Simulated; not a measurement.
# Au2In4S8, PBE: a self-consistent calculation at fixed positions

Program: an electronic-structure code (development build), plane waves with its own PAW datasets. The cell is a known structure type with other elements put in, then strained and with its atoms displaced. It was generated, and needn't be a real material.

## Input

Lengths are in Å, energies in eV and positions fractional. Keys for the starting density, mixing and convergence are left out.

```yaml
crystal:
  lattice:
    - [-0.063924, 5.357293, 5.393003]
    - [5.349365, -0.065809, 5.394888]
    - [5.285867, 5.29568, -0.002311]
  atoms:
    - { symbol: Au, position: [0.981493, 0.001941, 0.018489] }
    - { symbol: Au, position: [0.250401, 0.25148, 0.245801] }
    - { symbol: In, position: [0.620704, 0.610366, 0.607509] }
    - { symbol: In, position: [0.126501, 0.650311, 0.606245] }
    - { symbol: In, position: [0.612449, 0.638637, 0.115343] }
    - { symbol: In, position: [0.635536, 0.123096, 0.625331] }
    - { symbol: S, position: [0.388559, 0.387405, 0.39032] }
    - { symbol: S, position: [0.395021, 0.854276, 0.88399] }
    - { symbol: S, position: [0.391407, 0.373038, 0.840159] }
    - { symbol: S, position: [0.854449, 0.412574, 0.869618] }
    - { symbol: S, position: [0.858969, 0.377971, 0.381376] }
    - { symbol: S, position: [0.874635, 0.847918, 0.87278] }
    - { symbol: S, position: [0.384501, 0.831659, 0.388718] }
    - { symbol: S, position: [0.879011, 0.854251, 0.412857] }
kpoints:
  mp_grid: { grid: [3, 3, 3], shift: [0.5, 0.0, 0.5] }
magnetization:
  spin_polarized: false
scf:
  occupations: { method: fermi_dirac }
  lower_state_search: "off"
hamiltonian:
  pseudopotentials: { kind: paw }
  xc: pbe
basis:
  ecutwfc: 420
```

## Result

- Free energy: -55909.7542 eV per cell, -3993.5539 eV per atom (its zero depends on the PAW datasets)
- Energy extrapolated to zero smearing: -55909.5922 eV per cell
- Valence electrons: 138
- k-points at the start of the run: 14
- Spin: not polarised

Electrons near each atom are the smooth valence density's integral over a sphere (radii in Å: Au 1.40, In 1.40, S 1.32). The spheres may overlap, only waves up to 11 Å⁻¹ are summed, and the values aren't ionic charges.

| Atom | Electrons |
|---|---|
| Au 1 | 17.75 |
| Au 2 | 17.75 |
| In 3 | 11.53 |
| In 4 | 11.65 |
| In 5 | 11.61 |
| In 6 | 11.49 |
| S 7 | 5.34 |
| S 8 | 5.32 |
| S 9 | 5.38 |
| S 10 | 5.29 |
| S 11 | 5.39 |
| S 12 | 5.39 |
| S 13 | 5.48 |
| S 14 | 5.43 |

Long-wave Fourier components of the smooth valence density, as its integral over the cell times exp(-iG·r), in electrons:

| h k l | d, Å | Re | Im |
|---|---|---|---|
| 0 1 0 | 6.249 | -1.37 | 3.23 |
| 1 0 0 | 6.246 | -1.44 | 2.46 |
| 0 0 1 | 6.150 | -2.02 | -2.01 |
| 1 1 1 | 6.147 | -4.99 | -0.55 |
| 1 1 0 | 5.395 | 4.23 | 1.71 |
| 1 0 1 | 5.358 | -2.45 | -0.34 |
| 0 1 1 | 5.348 | 2.08 | -1.92 |
| 1 -1 0 | 3.831 | 28.1 | 0.90 |
| 0 1 -1 | 3.803 | 27.9 | 0.02 |
| 2 1 1 | 3.800 | 28.0 | 0.60 |
| 1 0 -1 | 3.799 | 27.6 | 3.02 |
| 1 2 1 | 3.798 | 28.8 | -4.36 |
| 1 1 2 | 3.741 | 28.6 | -4.85 |
| 1 2 0 | 3.256 | 21.8 | 27.4 |

This state isn't known to be the ground state.
